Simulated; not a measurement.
# PtScPbBr6, PBE: a self-consistent calculation at fixed positions

Program: an electronic-structure code (development build), plane waves with its own PAW datasets. The cell is a crystal's, with a point defect. It was generated, and needn't be a real material.

## Input

Lengths are in Å, energies in eV and positions fractional. Keys for the starting density, mixing and convergence are left out.

```yaml
crystal:
  lattice:
    - [0.035197, 4.97778, 5.004951]
    - [4.962121, 0.007387, 5.032761]
    - [4.9425, 4.985968, 0.027009]
  atoms:
    - { symbol: Pt, position: [0.998436, 0.97474, 0.015393] }
    - { symbol: Sc, position: [0.251659, 0.244962, 0.255594] }
    - { symbol: Pb, position: [0.753451, 0.753463, 0.747566] }
    - { symbol: Br, position: [0.759738, 0.244694, 0.229662] }
    - { symbol: Br, position: [0.255689, 0.776766, 0.214027] }
    - { symbol: Br, position: [0.22519, 0.780712, 0.764003] }
    - { symbol: Br, position: [0.754827, 0.228525, 0.767671] }
    - { symbol: Br, position: [0.23512, 0.235167, 0.769836] }
    - { symbol: Br, position: [0.763744, 0.757017, 0.226809] }
kpoints:
  mp_grid: { grid: [3, 3, 3], shift: [0.5, 0.0, 0.0] }
magnetization:
  spin_polarized: false
scf:
  occupations: { method: fermi_dirac }
  lower_state_search: "off"
hamiltonian:
  pseudopotentials: { kind: paw }
  xc: pbe
basis:
  ecutwfc: 420
```

## Result

- Free energy: -43265.1127 eV per cell, -4807.2347 eV per atom (its zero depends on the PAW datasets)
- Energy extrapolated to zero smearing: -43264.8998 eV per cell
- Valence electrons: 85
- k-points at the start of the run: 14
- Spin: not polarised

Electrons near each atom are the smooth valence density's integral over a sphere (radii in Å: Pt 1.40, Sc 1.40, Pb 1.40, Br 1.40). The spheres may overlap, only waves up to 11 Å⁻¹ are summed, and the values aren't ionic charges.

| Atom | Electrons |
|---|---|
| Pt 1 | 17.72 |
| Sc 2 | 9.15 |
| Pb 3 | 11.74 |
| Br 4 | 6.17 |
| Br 5 | 6.26 |
| Br 6 | 6.37 |
| Br 7 | 6.14 |
| Br 8 | 6.12 |
| Br 9 | 6.29 |

Long-wave Fourier components of the smooth valence density, as its integral over the cell times exp(-iG·r), in electrons:

| h k l | d, Å | Re | Im |
|---|---|---|---|
| 1 1 1 | 5.769 | 16.8 | -1.37 |
| 0 1 0 | 5.757 | 19.4 | 4.72 |
| 0 0 1 | 5.727 | 19.3 | 1.13 |
| 1 0 0 | 5.714 | 17.6 | 2.62 |
| 1 1 0 | 5.005 | 5.58 | 1.65 |
| 1 0 1 | 4.978 | 5.83 | -0.24 |
| 0 1 1 | 4.934 | 5.96 | 2.34 |
| 1 2 1 | 3.533 | 20.3 | 2.67 |
| 0 1 -1 | 3.530 | 20.5 | 2.98 |
| 2 1 1 | 3.529 | 20.4 | 0.55 |
| 1 1 2 | 3.510 | 20.7 | -0.93 |
| 1 -1 0 | 3.499 | 20.5 | -3.07 |
| 1 0 -1 | 3.495 | 20.5 | 0.40 |
| 2 2 1 | 3.023 | 10.0 | 3.63 |

This state isn't known to be the ground state.
